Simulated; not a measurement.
# KNi2In9, a composed functional: a self-consistent calculation at fixed positions

Program: an electronic-structure code (development build), plane waves with its own PAW datasets. The cell is strained, with displaced atoms. It was generated, and needn't be a real material.

## Input

Lengths are in Å, energies in eV and positions fractional. Keys for the starting density, mixing and convergence are left out.

```yaml
crystal:
  lattice:
    - [4.172596, 7.302538, 0.093196]
    - [-4.436635, 7.454981, 0.064288]
    - [0.013936, 0.04383, 4.288839]
  atoms:
    - { symbol: K, position: [0.993146, 0.99682, 0.035492] }
    - { symbol: Ni, position: [0.350121, 0.325888, 0.992386] }
    - { symbol: Ni, position: [0.677963, 0.653811, 0.984809] }
    - { symbol: In, position: [0.217315, 0.19901, 0.467681] }
    - { symbol: In, position: [0.777719, 0.429961, 0.478125] }
    - { symbol: In, position: [0.590176, 0.202913, 0.500239] }
    - { symbol: In, position: [0.804435, 0.811473, 0.526085] }
    - { symbol: In, position: [0.212604, 0.57388, 0.476538] }
    - { symbol: In, position: [0.422854, 0.78602, 0.487816] }
    - { symbol: In, position: [0.990839, 0.498378, 0.979582] }
    - { symbol: In, position: [0.505246, 0.491379, 0.957543] }
    - { symbol: In, position: [0.498199, 0.002787, 0.986048] }
kpoints:
  mp_grid: { grid: [3, 3, 4], shift: [0.5, 0.5, 0.5] }
magnetization:
  spin_polarized: false
scf:
  occupations: { method: fermi_dirac }
  lower_state_search: "off"
hamiltonian:
  pseudopotentials: { kind: paw }
  xc: { exchange: { b88: 0.38, pbe: 0.62 }, correlation: pbe }
basis:
  ecutwfc: 420
```

## Result

- Free energy: -63672.7380 eV per cell, -5306.0615 eV per atom (its zero depends on the PAW datasets)
- Energy extrapolated to zero smearing: -63672.6626 eV per cell
- Valence electrons: 162
- k-points at the start of the run: 18
- Spin: not polarised

Electrons near each atom are the smooth valence density's integral over a sphere (radii in Å: K 1.40, Ni 1.38, In 1.40). The spheres may overlap, only waves up to 11 Å⁻¹ are summed, and the values aren't ionic charges.

| Atom | Electrons |
|---|---|
| K 1 | 7.85 |
| Ni 2 | 17.85 |
| Ni 3 | 17.88 |
| In 4 | 11.50 |
| In 5 | 11.55 |
| In 6 | 11.54 |
| In 7 | 11.49 |
| In 8 | 11.50 |
| In 9 | 11.49 |
| In 10 | 11.68 |
| In 11 | 11.71 |
| In 12 | 11.64 |

Long-wave Fourier components of the smooth valence density, as its integral over the cell times exp(-iG·r), in electrons:

| h k l | d, Å | Re | Im |
|---|---|---|---|
| 0 1 0 | 7.551 | -28.4 | -1.73 |
| 1 1 0 | 7.374 | -26.9 | 2.40 |
| 1 0 0 | 7.319 | -30.5 | 3.36 |
| 1 2 0 | 4.336 | 18.8 | 4.67 |
| 1 -1 0 | 4.303 | 21.4 | -6.32 |
| 0 0 1 | 4.288 | 8.36 | 1.57 |
| 2 1 0 | 4.204 | 18.3 | 0.25 |
| 0 2 0 | 3.775 | 0.76 | -1.19 |
| 1 1 1 | 3.741 | -14.0 | -3.38 |
| 0 1 1 | 3.736 | -15.6 | -4.86 |
| 1 0 1 | 3.727 | -15.5 | -2.41 |
| 0 1 -1 | 3.721 | -10.3 | 1.26 |
| 2 2 0 | 3.687 | -9.81 | 1.55 |
| 1 0 -1 | 3.674 | -6.88 | 5.87 |

This state isn't known to be the ground state.
